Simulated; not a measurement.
# Sr2GaTaO6, PBE: a self-consistent calculation at fixed positions

Program: an electronic-structure code (development build), plane waves with its own PAW datasets. The cell is strained, with displaced atoms. It was generated, and needn't be a real material.

## Input

Lengths are in Å, energies in eV and positions fractional. Keys for the starting density, mixing and convergence are left out.

```yaml
crystal:
  lattice:
    - [0.063015, 5.647606, -0.073338]
    - [5.80796, 0.063015, 0.069484]
    - [2.886292, 2.907235, -4.062892]
  atoms:
    - { symbol: Sr, position: [0.75155, 0.247503, 0.490906] }
    - { symbol: Sr, position: [0.236961, 0.731157, 0.522653] }
    - { symbol: Ga, position: [8.1e-05, 0.000736, 0.003779] }
    - { symbol: Ta, position: [0.497644, 0.514099, 0.988199] }
    - { symbol: O, position: [0.26249, 0.253081, 0.484653] }
    - { symbol: O, position: [0.757214, 0.758049, 0.495953] }
    - { symbol: O, position: [0.22312, 0.266235, 0.006747] }
    - { symbol: O, position: [0.267081, 0.771443, 0.006985] }
    - { symbol: O, position: [0.786222, 0.738312, 0.983175] }
    - { symbol: O, position: [0.732392, 0.241884, 0.000369] }
kpoints:
  mp_grid: { grid: [4, 4, 5], shift: [0.0, 0.5, 0.0] }
magnetization:
  spin_polarized: false
scf:
  occupations: { method: cold, width: 0.0321 }
  lower_state_search: "off"
hamiltonian:
  pseudopotentials: { kind: paw }
  xc: pbe
basis:
  ecutwfc: 420
```

## Result

- Free energy: -24220.5196 eV per cell, -2422.0520 eV per atom (its zero depends on the PAW datasets)
- Energy extrapolated to zero smearing: -24220.5196 eV per cell
- Valence electrons: 82
- k-points at the start of the run: 40
- Spin: not polarised

Electrons near each atom are the smooth valence density's integral over a sphere (radii in Å: Sr 1.40, Ga 1.40, Ta 1.40, O 0.95). The spheres may overlap, only waves up to 11 Å⁻¹ are summed, and the values aren't ionic charges.

| Atom | Electrons |
|---|---|
| Sr 1 | 7.99 |
| Sr 2 | 8.01 |
| Ga 3 | 12.54 |
| Ta 4 | 11.65 |
| O 5 | 5.70 |
| O 6 | 5.73 |
| O 7 | 5.70 |
| O 8 | 5.74 |
| O 9 | 5.69 |
| O 10 | 5.70 |

Long-wave Fourier components of the smooth valence density, as its integral over the cell times exp(-iG·r), in electrons:

| h k l | d, Å | Re | Im |
|---|---|---|---|
| 0 1 0 | 4.778 | 0.97 | 0.65 |
| 1 0 1 | 4.693 | 1.98 | -0.97 |
| 0 1 1 | 4.668 | -0.28 | -0.31 |
| 1 0 0 | 4.579 | 2.93 | -0.15 |
| 1 1 1 | 4.093 | 16.4 | -1.95 |
| 0 0 1 | 4.059 | 16.8 | 0.37 |
| 1 -1 0 | 4.003 | 16.2 | 0.40 |
| 0 2 1 | 2.903 | 15.4 | 0.71 |
| 1 -1 1 | 2.902 | 14.6 | -0.07 |
| 1 1 2 | 2.885 | 14.5 | -0.97 |
| 1 1 0 | 2.880 | 14.6 | 1.31 |
| 2 0 1 | 2.823 | 15.2 | 0.52 |
| 1 -1 -1 | 2.801 | 13.9 | 0.32 |
| 1 2 1 | 2.488 | 6.62 | -0.06 |

This state isn't known to be the ground state.
